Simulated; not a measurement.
# Lu8, a composed functional: a self-consistent calculation at fixed positions

Program: an electronic-structure code (development build), plane waves with its own PAW datasets. The cell is strained, with displaced atoms. It was generated, and needn't be a real material.

## Input

Lengths are in Å, energies in eV and positions fractional. Keys for the starting density, mixing and convergence are left out.

```yaml
crystal:
  lattice:
    - [1.711217, 2.883613, -5.387236]
    - [-3.334606, 5.944792, 0.124759]
    - [1.866099, 3.201308, 5.60974]
  atoms:
    - { symbol: Lu, position: [0.050634, 0.160141, 0.314473] }
    - { symbol: Lu, position: [0.032559, 0.64378, 0.310363] }
    - { symbol: Lu, position: [0.551902, 0.140211, 0.780965] }
    - { symbol: Lu, position: [0.543083, 0.685733, 0.78125] }
    - { symbol: Lu, position: [0.45186, 0.333703, 0.21524] }
    - { symbol: Lu, position: [0.447619, 0.819888, 0.203339] }
    - { symbol: Lu, position: [0.004205, 0.328638, 0.711337] }
    - { symbol: Lu, position: [0.946535, 0.827388, 0.69081] }
kpoints:
  mp_grid: { grid: [4, 3, 4], shift: [0.0, 0.0, 0.0] }
magnetization:
  spin_polarized: false
scf:
  occupations: { method: fermi_dirac, width: 0.0319 }
  lower_state_search: "off"
hamiltonian:
  pseudopotentials: { kind: paw }
  xc: { exchange: r2scan, correlation: pbe }
basis:
  ecutwfc: 500
```

## Result

- Free energy: -117930.5470 eV per cell, -14741.3184 eV per atom (its zero depends on the PAW datasets)
- Energy extrapolated to zero smearing: -117930.5290 eV per cell
- Valence electrons: 200
- k-points at the start of the run: 26
- Spin: not polarised

Electrons near each atom are the smooth valence density's integral over a sphere (radii in Å: Lu 1.40). The spheres may overlap, only waves up to 11 Å⁻¹ are summed, and the values aren't ionic charges.

| Atom | Electrons |
|---|---|
| Lu 1 | 22.86 |
| Lu 2 | 22.89 |
| Lu 3 | 22.87 |
| Lu 4 | 22.83 |
| Lu 5 | 22.81 |
| Lu 6 | 22.81 |
| Lu 7 | 22.88 |
| Lu 8 | 22.87 |

Long-wave Fourier components of the smooth valence density, as its integral over the cell times exp(-iG·r), in electrons:

| h k l | d, Å | Re | Im |
|---|---|---|---|
| 0 1 0 | 5.887 | 1.69 | 2.98 |
| 1 0 -1 | 5.490 | -5.24 | 0.23 |
| 0 0 1 | 5.448 | -10.5 | 1.82 |
| 0 1 1 | 5.399 | -2.49 | 9.18 |
| 1 0 0 | 5.212 | 1.37 | -5.35 |
| 1 1 0 | 5.146 | -14.4 | -0.61 |
| 1 -1 -1 | 4.026 | 4.07 | 3.22 |
| 1 1 -1 | 4.005 | 3.76 | 5.82 |
| 1 1 1 | 3.523 | 0.43 | -12.5 |
| 0 1 -1 | 3.319 | 2.97 | -6.17 |
| 0 2 1 | 3.286 | 1.28 | 1.39 |
| 1 -1 0 | 3.269 | 1.93 | 8.97 |
| 1 2 0 | 3.221 | 8.74 | -0.13 |
| 1 0 -2 | 3.212 | 7.64 | -5.60 |

This state isn't known to be the ground state.
